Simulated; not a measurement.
# Na2N4P2, r2SCAN: a self-consistent calculation at fixed positions

Program: an electronic-structure code (development build), plane waves with its own PAW datasets. The cell is a slab in vacuum. It was generated, and needn't be a real material.

## Input

Lengths are in Å, energies in eV and positions fractional. Keys for the starting density, mixing and convergence are left out.

```yaml
crystal:
  lattice:
    - [4.944382, 0.0, 0.0]
    - [-0.037083, -5.176482, 0.0]
    - [0.0, 0.0, 10.82046]
  atoms:
    - { symbol: Na, position: [0.251548, 0.772942, 0.198406] }
    - { symbol: Na, position: [0.703882, 0.818437, 0.024311] }
    - { symbol: "N", position: [0.77381, 0.477188, 0.313493] }
    - { symbol: "N", position: [0.723984, 0.987432, 0.234324] }
    - { symbol: "N", position: [0.932597, 0.347283, 0.054844] }
    - { symbol: "N", position: [0.397484, 0.359949, 0.140068] }
    - { symbol: P, position: [0.723801, 0.330348, 0.186145] }
    - { symbol: P, position: [0.20668, 0.283517, 0.02049] }
kpoints:
  mp_grid: { grid: [4, 4, 1], shift: [0.5, 0.0, 0.0] }
magnetization:
  spin_polarized: false
scf:
  occupations: { method: cold, width: 0.2849 }
  lower_state_search: "off"
hamiltonian:
  pseudopotentials: { kind: paw }
  xc: r2scan
basis:
  ecutwfc: 500
```

## Result

- Free energy: -6030.7469 eV per cell, -753.8434 eV per atom (its zero depends on the PAW datasets)
- Energy extrapolated to zero smearing: -6030.7426 eV per cell
- Valence electrons: 48
- k-points at the start of the run: 8
- Spin: not polarised

Electrons near each atom are the smooth valence density's integral over a sphere (radii in Å: Na 1.40, N 1.02, P 1.39). The spheres may overlap, only waves up to 11 Å⁻¹ are summed, and the values aren't ionic charges.

| Atom | Electrons |
|---|---|
| Na 1 | 8.23 |
| Na 2 | 8.18 |
| N 3 | 4.73 |
| N 4 | 4.56 |
| N 5 | 5.41 |
| N 6 | 5.19 |
| P 7 | 6.78 |
| P 8 | 6.54 |

Long-wave Fourier components of the smooth valence density, as its integral over the cell times exp(-iG·r), in electrons:

| h k l | d, Å | Re | Im |
|---|---|---|---|
| 0 0 1 | 10.820 | 23.6 | -29.2 |
| 0 0 2 | 5.410 | -2.72 | -15.4 |
| 0 1 0 | 5.176 | -3.41 | 0.89 |
| 1 0 0 | 4.944 | -1.48 | 7.52 |
| 0 1 1 | 4.670 | 1.70 | 2.26 |
| 0 1 -1 | 4.670 | -1.22 | -2.80 |
| 1 0 1 | 4.497 | 2.66 | 3.87 |
| 1 0 -1 | 4.497 | -3.36 | -0.50 |
| 0 1 2 | 3.740 | -0.43 | -2.61 |
| 0 1 -2 | 3.740 | 0.13 | -2.12 |
| 1 0 2 | 3.650 | -1.84 | 5.93 |
| 1 0 -2 | 3.650 | 6.98 | 1.67 |
| 0 0 3 | 3.607 | 1.62 | 0.71 |
| 1 -1 0 | 3.588 | -2.32 | 4.67 |

This state isn't known to be the ground state.
